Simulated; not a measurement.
# ReNaO2, PBEsol with spin-orbit coupling: a self-consistent calculation at fixed positions

Program: an electronic-structure code (development build), plane waves with its own PAW datasets. The cell is a known structure type with other elements put in, then strained and with its atoms displaced. It was generated, and needn't be a real material.

## Input

Lengths are in Å, energies in eV and positions fractional. Keys for the starting density, mixing and convergence are left out.

```yaml
crystal:
  lattice:
    - [1.515596, 2.635528, 0.009776]
    - [-1.48624, 2.618579, -0.000353]
    - [0.008663, -1.741456, 5.508172]
  atoms:
    - { symbol: Re, position: [0.511063, 0.523937, 0.503685], spin: 2, spin_axis: [0.0015, -0.30145, 0.95348] }
    - { symbol: Na, position: [0.001916, 0.049123, 0.015252] }
    - { symbol: O, position: [0.302267, 0.206672, 0.714285] }
    - { symbol: O, position: [0.746952, 0.766509, 0.278528] }
kpoints:
  mp_grid: { grid: [7, 7, 3], shift: [0.0, 0.5, 0.0] }
magnetization:
  noncollinear: true
  spin_orbit: true
scf:
  occupations: { method: fermi_dirac, width: 0.0482 }
hamiltonian:
  pseudopotentials: { kind: paw_fr }
  xc: pbesol
basis:
  ecutwfc: 420
```

## Result

- Free energy: -13360.2591 eV per cell, -3340.0648 eV per atom (its zero depends on the PAW datasets)
- Energy extrapolated to zero smearing: -13360.2507 eV per cell
- Valence electrons: 36
- k-points at the start of the run: 147
- Spin: spinor wavefunctions, with every site's spin moment under 0.01 μB

Electrons near each atom are the smooth valence density's integral over a sphere (radii in Å: Re 1.40, Na 1.40, O 0.95). The spheres may overlap, only waves up to 11 Å⁻¹ are summed, and the values aren't ionic charges.

| Atom | Electrons |
|---|---|
| Re 1 | 13.98 |
| Na 2 | 8.61 |
| O 3 | 5.75 |
| O 4 | 5.72 |

Long-wave Fourier components of the smooth valence density, as its integral over the cell times exp(-iG·r), in electrons:

| h k l | d, Å | Re | Im |
|---|---|---|---|
| 0 0 1 | 5.511 | -6.49 | -0.55 |
| 0 0 2 | 2.756 | 5.97 | -1.92 |
| 1 1 -1 | 2.593 | 0.76 | -0.19 |
| 1 0 0 | 2.590 | -2.02 | 0.63 |
| 0 1 0 | 2.561 | 0.64 | -0.75 |
| 1 1 0 | 2.506 | 4.57 | -2.85 |
| 1 0 -1 | 2.491 | 5.56 | 1.49 |
| 0 1 -1 | 2.478 | 4.78 | -2.61 |
| 1 0 1 | 2.220 | 17.9 | -2.02 |
| 1 1 -2 | 2.213 | 17.3 | -2.41 |
| 0 1 1 | 2.193 | 16.7 | -2.50 |
| 1 1 1 | 2.060 | 1.46 | -1.08 |
| 1 0 -2 | 2.046 | 3.77 | 0.42 |
| 0 1 -2 | 2.045 | 1.82 | -0.07 |

This state isn't known to be the ground state.
